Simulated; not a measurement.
# H4Te6, r2SCAN: a self-consistent calculation at fixed positions

Program: an electronic-structure code (development build), plane waves with its own PAW datasets. The cell is a known structure type with other elements put in, then strained and with its atoms displaced. It was generated, and needn't be a real material.

## Input

Lengths are in Å, energies in eV and positions fractional. Keys for the starting density, mixing and convergence are left out.

```yaml
crystal:
  lattice:
    - [0.000772, 3.861148, -0.02137]
    - [6.683359, -1.929196, -0.072724]
    - [0.927644, 0.052586, -9.063441]
  atoms:
    - { symbol: H, position: [0.583994, 0.234804, 0.560522] }
    - { symbol: H, position: [0.423298, 0.773594, 0.44191] }
    - { symbol: H, position: [0.2035, 0.396175, 0.862355] }
    - { symbol: H, position: [0.813518, 0.590486, 0.145233] }
    - { symbol: Te, position: [0.047434, 0.064061, 0.709722] }
    - { symbol: Te, position: [0.980375, 0.941899, 0.287434] }
    - { symbol: Te, position: [0.77697, 0.546107, 0.667832] }
    - { symbol: Te, position: [0.199972, 0.432392, 0.344711] }
    - { symbol: Te, position: [0.403258, 0.748768, 0.962572] }
    - { symbol: Te, position: [0.64247, 0.26019, 0.03357] }
kpoints:
  mp_grid: { grid: [5, 3, 2], shift: [0.5, 0.0, 0.5] }
magnetization:
  spin_polarized: false
scf:
  occupations: { method: fermi_dirac }
  lower_state_search: "off"
hamiltonian:
  pseudopotentials: { kind: paw }
  xc: r2scan
basis:
  ecutwfc: 500
```

## Result

- Free energy: -42022.6150 eV per cell, -4202.2615 eV per atom (its zero depends on the PAW datasets)
- Energy extrapolated to zero smearing: -42022.4966 eV per cell
- Valence electrons: 100
- k-points at the start of the run: 15
- Spin: not polarised

Electrons near each atom are the smooth valence density's integral over a sphere (radii in Å: H 0.66, Te 1.40). The spheres may overlap, only waves up to 11 Å⁻¹ are summed, and the values aren't ionic charges.

| Atom | Electrons |
|---|---|
| H 1 | 0.47 |
| H 2 | 0.46 |
| H 3 | 0.45 |
| H 4 | 0.45 |
| Te 5 | 13.81 |
| Te 6 | 13.80 |
| Te 7 | 13.80 |
| Te 8 | 13.80 |
| Te 9 | 13.81 |
| Te 10 | 13.80 |

Long-wave Fourier components of the smooth valence density, as its integral over the cell times exp(-iG·r), in electrons:

| h k l | d, Å | Re | Im |
|---|---|---|---|
| 0 0 1 | 9.051 | 5.55 | 0.89 |
| 0 1 0 | 6.641 | -2.44 | -2.29 |
| 0 1 1 | 5.672 | 2.45 | 0.22 |
| 0 1 -1 | 5.084 | 7.54 | 2.30 |
| 0 0 2 | 4.525 | -9.48 | 1.01 |
| 0 1 2 | 3.956 | -16.3 | -0.09 |
| 1 -1 0 | 3.708 | 9.29 | 0.16 |
| 1 0 0 | 3.707 | 9.96 | 0.79 |
| 0 1 -2 | 3.555 | -2.52 | 0.33 |
| 1 0 1 | 3.483 | -30.0 | 0.81 |
| 1 -1 -1 | 3.457 | -28.5 | 0.44 |
| 1 -1 1 | 3.406 | -8.37 | 1.73 |
| 1 0 -1 | 3.380 | -11.6 | 5.19 |
| 0 2 0 | 3.320 | 8.77 | 2.78 |

This state isn't known to be the ground state.
